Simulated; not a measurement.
# In2Ge2O7, PBE: a self-consistent calculation at fixed positions

Program: an electronic-structure code (development build), plane waves with its own PAW datasets. The cell is strained, with displaced atoms. It was generated, and needn't be a real material.

## Input

Lengths are in Å, energies in eV and positions fractional. Keys for the starting density, mixing and convergence are left out.

```yaml
crystal:
  lattice:
    - [3.301776, 4.42339, -0.011941]
    - [3.303341, -4.424576, 0.007923]
    - [1.060645, 0.010682, -4.748359]
  atoms:
    - { symbol: In, position: [0.353829, 0.695784, 0.998162] }
    - { symbol: In, position: [0.659054, 0.295127, 0.977853] }
    - { symbol: Ge, position: [0.204605, 0.264503, 0.577664] }
    - { symbol: Ge, position: [0.753125, 0.760672, 0.391678] }
    - { symbol: O, position: [0.018912, 0.004967, 0.543462] }
    - { symbol: O, position: [0.379638, 0.381328, 0.323628] }
    - { symbol: O, position: [0.630785, 0.59345, 0.723366] }
    - { symbol: O, position: [0.400604, 0.065746, 0.787199] }
    - { symbol: O, position: [0.952516, 0.574055, 0.241863] }
    - { symbol: O, position: [0.628312, 0.921487, 0.253102] }
    - { symbol: O, position: [0.089496, 0.408306, 0.78195] }
kpoints:
  mp_grid: { grid: [4, 4, 4], shift: [0.0, 0.0, 0.5] }
magnetization:
  spin_polarized: false
scf:
  occupations: { method: fermi_dirac }
  lower_state_search: "off"
hamiltonian:
  pseudopotentials: { kind: paw }
  xc: pbe
basis:
  ecutwfc: 420
```

## Result

- Free energy: -23748.3306 eV per cell, -2158.9391 eV per atom (its zero depends on the PAW datasets)
- Energy extrapolated to zero smearing: -23748.3306 eV per cell
- Valence electrons: 96
- k-points at the start of the run: 32
- Spin: not polarised

Electrons near each atom are the smooth valence density's integral over a sphere (radii in Å: In 1.40, Ge 1.40, O 0.95). The spheres may overlap, only waves up to 11 Å⁻¹ are summed, and the values aren't ionic charges.

| Atom | Electrons |
|---|---|
| In 1 | 11.53 |
| In 2 | 11.58 |
| Ge 3 | 17.89 |
| Ge 4 | 15.97 |
| O 5 | 5.97 |
| O 6 | 6.19 |
| O 7 | 5.89 |
| O 8 | 5.71 |
| O 9 | 5.63 |
| O 10 | 6.14 |
| O 11 | 5.97 |

Long-wave Fourier components of the smooth valence density, as its integral over the cell times exp(-iG·r), in electrons:

| h k l | d, Å | Re | Im |
|---|---|---|---|
| 0 1 0 | 5.213 | -9.32 | -1.18 |
| 1 0 0 | 5.206 | -8.77 | -0.09 |
| 0 0 1 | 4.748 | -5.43 | 1.46 |
| 1 -1 0 | 4.424 | 15.7 | 5.42 |
| 1 0 1 | 3.870 | -0.87 | 2.10 |
| 0 1 1 | 3.861 | 8.47 | 1.05 |
| 1 -1 1 | 3.244 | -32.1 | -3.36 |
| 0 1 -1 | 3.240 | -22.1 | 1.54 |
| 1 0 -1 | 3.232 | -27.5 | 0.55 |
| 1 -1 -1 | 3.229 | -35.4 | -1.91 |
| 1 1 0 | 3.223 | -17.1 | -0.67 |
| 1 1 1 | 2.987 | 35.8 | 4.24 |
| 1 -2 0 | 2.683 | 8.12 | -1.25 |
| 2 -1 0 | 2.680 | 13.8 | 1.23 |

This state isn't known to be the ground state.
